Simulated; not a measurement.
# GeP, a composed functional: a self-consistent calculation at fixed positions

Program: an electronic-structure code (development build), plane waves with its own PAW datasets. The cell is a known structure type with other elements put in, at an estimated volume. It was generated, and needn't be a real material.

## Input

Lengths are in Å, energies in eV and positions fractional. Keys for the starting density, mixing and convergence are left out.

```yaml
crystal:
  lattice:
    - [0.0, 2.594238, 2.594238]
    - [2.594238, 0.0, 2.594238]
    - [2.594238, 2.594238, 0.0]
  atoms:
    - { symbol: Ge, position: [0.5, 0.5, 0.5] }
    - { symbol: P, position: [0.0, 0.0, 0.0] }
kpoints:
  mp_grid: { grid: [6, 6, 6], shift: [0.0, 0.0, 0.0] }
magnetization:
  spin_polarized: false
scf:
  occupations: { method: fermi_dirac }
  lower_state_search: "off"
hamiltonian:
  pseudopotentials: { kind: paw }
  xc: { exchange: r2scan, correlation: pbe }
basis:
  ecutwfc: 500
```

## Result

- Free energy: -5061.2334 eV per cell, -2530.6167 eV per atom (its zero depends on the PAW datasets)
- Energy extrapolated to zero smearing: -5061.2213 eV per cell
- Valence electrons: 19
- k-points at the start of the run: 16
- Spin: not polarised

Electrons near each atom are the smooth valence density's integral over a sphere (radii in Å: Ge 1.40, P 1.39). The spheres may overlap, only waves up to 11 Å⁻¹ are summed, and the values aren't ionic charges.

| Atom | Electrons |
|---|---|
| Ge 1 | 12.79 |
| P 2 | 4.64 |

Long-wave Fourier components of the smooth valence density, as the integral over the cell of the density times exp(-iG·r), in electrons:

| h k l | d, Å | Re | Im |
|---|---|---|---|
| 0 0 1 | 2.996 | -7.84 | 0.00 |
| 0 1 0 | 2.996 | -7.84 | 0.00 |
| 1 0 0 | 2.996 | -7.84 | 0.00 |
| 1 1 1 | 2.996 | -7.84 | 0.00 |
| 0 1 1 | 2.594 | 9.99 | 0.00 |
| 1 0 1 | 2.594 | 9.99 | 0.00 |
| 1 1 0 | 2.594 | 9.99 | 0.00 |
| 0 1 -1 | 1.834 | 6.83 | 0.00 |
| 1 0 -1 | 1.834 | 6.83 | 0.00 |
| 1 1 2 | 1.834 | 6.83 | 0.00 |
| 1 2 1 | 1.834 | 6.83 | 0.00 |
| 1 -1 0 | 1.834 | 6.83 | 0.00 |
| 2 1 1 | 1.834 | 6.83 | 0.00 |
| 0 1 2 | 1.564 | -6.06 | 0.00 |

This state isn't known to be the ground state.
